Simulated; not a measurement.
# V2Cl6, PBEsol +U: a self-consistent calculation at fixed positions

Program: an electronic-structure code (development build), plane waves with its own PAW datasets. The cell is strained, with displaced atoms. It was generated, and needn't be a real material.

## Input

Lengths are in Å, energies in eV and positions fractional. Keys for the starting density, mixing and convergence are left out.

```yaml
crystal:
  lattice:
    - [3.087184, 5.37849, -0.045874]
    - [-2.891486, 5.265504, -0.077656]
    - [-2.926164, 1.648935, 5.706974]
  symmetry: { detect: false, time_reversal: true }
  atoms:
    - { symbol: V, position: [0.331557, 0.328349, 0.997378], spin: 2.0 }
    - { symbol: V, position: [0.642784, 0.69933, 0.990906], spin: -2.0 }
    - { symbol: Cl, position: [0.091989, 0.171404, 0.221068] }
    - { symbol: Cl, position: [0.746679, 0.836456, 0.245518] }
    - { symbol: Cl, position: [0.390848, 0.50714, 0.237238] }
    - { symbol: Cl, position: [0.932595, 0.823731, 0.747298] }
    - { symbol: Cl, position: [0.264395, 0.130065, 0.763315] }
    - { symbol: Cl, position: [0.594014, 0.497561, 0.771131] }
kpoints:
  mp_grid: { grid: [4, 4, 3], shift: [0.0, 0.5, 0.5] }
magnetization:
  spin_polarized: true
scf:
  occupations: { method: fermi_dirac, width: 0.0301 }
  lower_state_search: standard
hamiltonian:
  pseudopotentials: { kind: paw }
  xc: pbesol
  hubbard:
    projectors: all-electron-ortho-atomic
    sites: [{ species: V, l: d, u_eff: 1.25 }]
basis:
  ecutwfc: 420
```

## Result

- Free energy: -12142.7703 eV per cell, -1517.8463 eV per atom (its zero depends on the PAW datasets)
- Energy extrapolated to zero smearing: -12142.7703 eV per cell
- Valence electrons: 68
- k-points at the start of the run: 24
- Spin: collinear
- Total spin moment of the cell: about -4.0 μB

Electrons near each atom are the smooth valence density's integral over a sphere (radii in Å: V 1.40, Cl 1.28). The spheres may overlap, only waves up to 11 Å⁻¹ are summed, and the values aren't ionic charges. The spin moments are the program's own, from other spheres that don't overlap.

| Atom | Electrons | Spin moment, μB |
|---|---|---|
| V 1 | 12.00 | -1.72 |
| V 2 | 12.07 | -1.67 |
| Cl 3 | 6.19 | 0.03 |
| Cl 4 | 6.20 | 0.03 |
| Cl 5 | 6.18 | 0.03 |
| Cl 6 | 6.17 | 0.03 |
| Cl 7 | 6.26 | 0.02 |
| Cl 8 | 6.20 | 0.04 |

Long-wave Fourier components of the smooth valence density, as the integral over the cell of the density times exp(-iG·r), in electrons:

| h k l | d, Å | Re | Im |
|---|---|---|---|
| 0 0 1 | 5.742 | 25.0 | 0.83 |
| 1 1 0 | 5.116 | -11.8 | -0.23 |
| 1 0 0 | 5.059 | -11.7 | -2.09 |
| 0 1 1 | 4.887 | -9.71 | 0.14 |
| 1 0 -1 | 4.514 | -10.4 | -1.06 |
| 1 1 1 | 4.478 | -8.92 | -0.43 |
| 0 1 0 | 4.448 | -7.30 | 1.62 |
| 1 1 -1 | 3.386 | -10.7 | -1.58 |
| 1 0 1 | 3.338 | -10.8 | -1.89 |
| 0 1 2 | 3.264 | -8.34 | -1.60 |
| 2 1 0 | 3.100 | 7.13 | 1.48 |
| 1 2 1 | 3.000 | 5.63 | -1.46 |
| 1 -1 -1 | 2.988 | 4.89 | 2.97 |
| 1 0 -2 | 2.890 | -7.77 | 1.94 |

This state isn't known to be the ground state.
